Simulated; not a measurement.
# Y, r2SCAN: a self-consistent calculation at fixed positions

Program: an electronic-structure code (development build), plane waves with its own PAW datasets. The cell matches entry 1534898 of the Crystallography Open Database, at 1.014 times its volume per atom.

## Input

Lengths are in Å, energies in eV and positions fractional. Keys for the starting density, mixing and convergence are left out.

```yaml
crystal:
  lattice:
    - [0.0, 2.49666961, 2.49666961]
    - [2.49666961, 0.0, 2.49666961]
    - [2.49666961, 2.49666961, 0.0]
  atoms:
    - { symbol: "Y", position: [0.0, 0.0, 0.0] }
kpoints:
  mp_grid: { grid: [6, 6, 6], shift: [0.0, 0.0, 0.0] }
magnetization:
  spin_polarized: false
scf:
  occupations: { method: fermi_dirac }
  lower_state_search: "off"
hamiltonian:
  pseudopotentials: { kind: paw }
  xc: r2scan
basis:
  ecutwfc: 500
```

## Result

- Free energy: -3859.6737 eV per cell, -3859.6737 eV per atom (its zero depends on the PAW datasets)
- Energy extrapolated to zero smearing: -3859.6502 eV per cell
- Valence electrons: 11
- k-points at the start of the run: 16
- Spin: not polarised

Electrons near each atom are the smooth valence density's integral over a sphere (radii in Å: Y 1.40). The spheres may overlap, only waves up to 11 Å⁻¹ are summed, and the values aren't ionic charges.

| Atom | Electrons |
|---|---|
| Y 1 | 8.88 |

Long-wave Fourier components of the smooth valence density, as its integral over the cell times exp(-iG·r), in electrons:

| h k l | d, Å | Re | Im |
|---|---|---|---|
| 0 0 1 | 2.883 | 4.93 | 0.00 |
| 0 1 0 | 2.883 | 4.93 | 0.00 |
| 1 0 0 | 2.883 | 4.93 | 0.00 |
| 1 1 1 | 2.883 | 4.93 | 0.00 |
| 0 1 1 | 2.497 | 4.16 | 0.00 |
| 1 0 1 | 2.497 | 4.16 | 0.00 |
| 1 1 0 | 2.497 | 4.16 | 0.00 |
| 0 1 -1 | 1.765 | 2.18 | 0.00 |
| 1 0 -1 | 1.765 | 2.18 | 0.00 |
| 1 1 2 | 1.765 | 2.18 | 0.00 |
| 1 -1 0 | 1.765 | 2.18 | 0.00 |
| 1 2 1 | 1.765 | 2.18 | 0.00 |
| 2 1 1 | 1.765 | 2.18 | 0.00 |
| 0 1 2 | 1.506 | 1.26 | 0.00 |

This state isn't known to be the ground state.
